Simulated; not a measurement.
# Te6Ta3, PBE with spin-orbit coupling: a self-consistent calculation at fixed positions

Program: an electronic-structure code (development build), plane waves with its own PAW datasets. The cell is strained, with displaced atoms. It was generated, and needn't be a real material.

## Input

Lengths are in Å, energies in eV and positions fractional. Keys for the starting density, mixing and convergence are left out.

```yaml
crystal:
  lattice:
    - [0.019636, 3.666757, -0.087806]
    - [3.24915, -1.978242, 6.742852]
    - [6.555778, 0.196791, -6.566652]
  atoms:
    - { symbol: Te, position: [0.954561, 0.976394, 0.68634] }
    - { symbol: Te, position: [0.010665, 0.995107, 0.306684] }
    - { symbol: Ta, position: [0.597071, 0.257765, 0.301212] }
    - { symbol: Ta, position: [0.372251, 0.706511, 0.718605] }
    - { symbol: Te, position: [0.323319, 0.583765, 0.390314] }
    - { symbol: Te, position: [0.720234, 0.410985, 0.61124] }
    - { symbol: Ta, position: [0.019145, 0.008922, 0.019706] }
    - { symbol: Te, position: [0.638459, 0.298987, 0.019602] }
    - { symbol: Te, position: [0.390269, 0.726643, 0.995306] }
kpoints:
  mp_grid: { grid: [5, 3, 2], shift: [0.5, 0.5, 0.5] }
magnetization:
  noncollinear: true
  spin_orbit: true
scf:
  occupations: { method: fermi_dirac }
hamiltonian:
  pseudopotentials: { kind: paw_fr }
  xc: pbe
basis:
  ecutwfc: 420
```

## Result

- Free energy: -71762.3986 eV per cell, -7973.5998 eV per atom (its zero depends on the PAW datasets)
- Energy extrapolated to zero smearing: -71762.3305 eV per cell
- Valence electrons: 135
- k-points at the start of the run: 15
- Spin: spinor wavefunctions, with every site's spin moment under 0.01 μB

Electrons near each atom are the smooth valence density's integral over a sphere (radii in Å: Te 1.40, Ta 1.40). The spheres may overlap, only waves up to 11 Å⁻¹ are summed, and the values aren't ionic charges.

| Atom | Electrons |
|---|---|
| Te 1 | 14.17 |
| Te 2 | 14.33 |
| Ta 3 | 11.27 |
| Ta 4 | 11.28 |
| Te 5 | 14.14 |
| Te 6 | 14.25 |
| Ta 7 | 11.22 |
| Te 8 | 14.21 |
| Te 9 | 14.37 |

Long-wave Fourier components of the smooth valence density, as the integral over the cell of the density times exp(-iG·r), in electrons:

| h k l | d, Å | Re | Im |
|---|---|---|---|
| 0 0 1 | 8.765 | 1.48 | -2.61 |
| 0 1 0 | 7.037 | 5.18 | 1.59 |
| 0 1 -1 | 6.649 | 29.0 | 4.31 |
| 0 1 1 | 4.779 | -1.22 | -2.58 |
| 0 1 -2 | 4.424 | -9.09 | -0.38 |
| 0 0 2 | 4.382 | 3.63 | -3.35 |
| 0 2 -1 | 3.711 | -14.2 | 1.43 |
| 1 -1 0 | 3.568 | 5.17 | 0.85 |
| 1 0 0 | 3.523 | -5.08 | 2.46 |
| 0 2 0 | 3.519 | 5.17 | 3.00 |
| 1 -1 1 | 3.443 | -9.00 | -2.93 |
| 1 0 -1 | 3.329 | -1.31 | -2.93 |
| 0 2 -2 | 3.324 | -31.1 | 4.30 |
| 0 1 2 | 3.272 | -18.5 | -2.88 |

This state isn't known to be the ground state.
